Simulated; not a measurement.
# ErRbO2, LC-ωPBE: a self-consistent calculation at fixed positions

Program: an electronic-structure code (development build), plane waves with its own PAW datasets. The cell is a known structure type with other elements put in, at an estimated volume. It was generated, and needn't be a real material.

## Input

Lengths are in Å, energies in eV and positions fractional. Keys for the starting density, mixing and convergence are left out.

```yaml
crystal:
  lattice:
    - [3.601488, 0.0, 0.0]
    - [-1.800744, 3.118981, 0.0]
    - [0.0, -2.079317, 6.305898]
  atoms:
    - { symbol: Er, position: [0.5, 0.0, 0.5], spin: 3.0 }
    - { symbol: Rb, position: [0.0, 0.0, 0.0] }
    - { symbol: O, position: [0.22, 0.44, 0.66] }
    - { symbol: O, position: [0.78, 0.56, 0.34] }
kpoints:
  mp_grid: { grid: [4, 4, 2], shift: [0, 0, 0] }
magnetization:
  spin_polarized: true
scf:
  occupations: { method: cold, width: 0.0497 }
hamiltonian:
  pseudopotentials: { kind: paw }
  xc: lc_wpbe
basis:
  ecutwfc: 420
```

## Result

The hybrid ran on the mesh above. Its free energy and density were then corrected to a 6×6×3 mesh, by adding the change that a PBE run showed between the two meshes.

- Free energy: -16490.1242 eV per cell, -4122.5310 eV per atom (its zero depends on the PAW datasets)
- Valence electrons: 43
- k-points at the start of the run: 14
- Spin: collinear
- Total spin moment of the cell: about 3.0 μB

Electrons near each atom are the smooth valence density's integral over a sphere (radii in Å: Er 1.40, Rb 1.40, O 0.95). The spheres may overlap, only waves up to 11 Å⁻¹ are summed, and the values aren't ionic charges. The spin moments are the program's own, from other spheres that don't overlap.

| Atom | Electrons | Spin moment, μB |
|---|---|---|
| Er 1 | 19.86 | 2.95 |
| Rb 2 | 7.49 | 0.00 |
| O 3 | 5.70 | 0.01 |
| O 4 | 5.70 | 0.01 |

Long-wave Fourier components of the smooth valence density, as its integral over the cell times exp(-iG·r), in electrons:

| h k l | d, Å | Re | Im |
|---|---|---|---|
| 0 0 1 | 6.306 | -18.5 | 0.00 |
| 0 0 2 | 3.153 | 15.1 | 0.00 |
| 1 0 0 | 3.077 | -8.45 | 0.00 |
| 1 -1 0 | 3.077 | -8.45 | 0.00 |
| 0 1 -1 | 3.077 | -8.45 | 0.00 |
| 0 1 0 | 2.962 | 9.77 | 0.00 |
| 1 0 -1 | 2.962 | 9.77 | 0.00 |
| 1 -1 1 | 2.962 | 9.77 | 0.00 |
| 0 1 -2 | 2.604 | 22.5 | 0.00 |
| 1 0 1 | 2.604 | 22.5 | 0.00 |
| 1 -1 -1 | 2.604 | 22.5 | 0.00 |
| 1 0 -2 | 2.407 | -3.16 | 0.00 |
| 1 -1 2 | 2.407 | -3.16 | 0.00 |
| 0 1 1 | 2.407 | -3.16 | 0.00 |

This state isn't known to be the ground state. A hybrid can settle in a wrong state on a partly filled d or f shell, so these values are doubtful.
